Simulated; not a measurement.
# CoO3Sr, r2SCAN +U: a self-consistent calculation at fixed positions

Program: an electronic-structure code (development build), plane waves with its own PAW datasets. The cell is a known structure type with other elements put in, at an estimated volume. It was generated, and needn't be a real material.

## Input

Lengths are in Å, energies in eV and positions fractional. Keys for the starting density, mixing and convergence are left out.

```yaml
crystal:
  lattice:
    - [3.76669135, 0.0, 0.0]
    - [0.0, 3.76669135, 0.0]
    - [0.0, 0.0, 3.76669135]
  atoms:
    - { symbol: Co, position: [0.0, 0.0, 0.0], spin: 5.0 }
    - { symbol: O, position: [0.5, 0.0, 0.0] }
    - { symbol: O, position: [0.0, 0.5, 0.0] }
    - { symbol: O, position: [0.0, 0.0, 0.5] }
    - { symbol: Sr, position: [0.5, 0.5, 0.5] }
kpoints:
  mp_grid: { grid: [5, 5, 5], shift: [0.0, 0.0, 0.0] }
magnetization:
  spin_polarized: true
scf:
  occupations: { method: fermi_dirac }
hamiltonian:
  pseudopotentials: { kind: paw }
  xc: r2scan
  hubbard:
    projectors: all-electron-ortho-atomic
    sites: [{ species: Co, l: d, u_eff: 6.87 }]
basis:
  ecutwfc: 500
```

## Result

- Free energy: -10390.9022 eV per cell, -2078.1804 eV per atom (its zero depends on the PAW datasets)
- Energy extrapolated to zero smearing: -10390.8744 eV per cell
- Valence electrons: 45
- k-points at the start of the run: 63 (the crystal's symmetry wasn't imposed)
- Spin: collinear
- Total spin moment of the cell: about 1.0 μB

Electrons near each atom are the smooth valence density's integral over a sphere (radii in Å: Co 1.39, O 0.95, Sr 1.40). The spheres may overlap, only waves up to 11 Å⁻¹ are summed, and the values aren't ionic charges. The spin moments are the program's own, from other spheres that don't overlap.

| Atom | Electrons | Spin moment, μB |
|---|---|---|
| Co 1 | 17.95 | 2.07 |
| O 2 | 5.70 | -0.40 |
| O 3 | 5.70 | -0.40 |
| O 4 | 5.70 | -0.40 |
| Sr 5 | 8.12 | 0.01 |

Eigenvalues of the Hubbard occupation matrices (spin up; spin down):

- Co 1 3d: 0.83 0.83 1.00 1.00 1.00; 0.07 0.17 0.17 1.00 1.00

Long-wave Fourier components of the smooth valence density, as its integral over the cell times exp(-iG·r), in electrons:

| h k l | d, Å | Re | Im |
|---|---|---|---|
| 0 0 1 | 3.767 | 12.7 | 0.00 |
| 0 1 0 | 3.767 | 12.7 | 0.00 |
| 1 0 0 | 3.767 | 12.7 | 0.00 |
| 0 1 1 | 2.663 | 11.4 | 0.00 |
| 0 1 -1 | 2.663 | 11.5 | 0.00 |
| 1 0 1 | 2.663 | 11.5 | 0.00 |
| 1 0 -1 | 2.663 | 11.4 | 0.00 |
| 1 1 0 | 2.663 | 11.4 | 0.00 |
| 1 -1 0 | 2.663 | 11.5 | 0.00 |
| 1 1 1 | 2.175 | -2.75 | 0.00 |
| 1 1 -1 | 2.175 | -2.75 | 0.00 |
| 1 -1 1 | 2.175 | -2.69 | 0.00 |
| 1 -1 -1 | 2.175 | -2.75 | 0.00 |
| 0 0 2 | 1.883 | 19.3 | 0.00 |

This state isn't known to be the ground state.
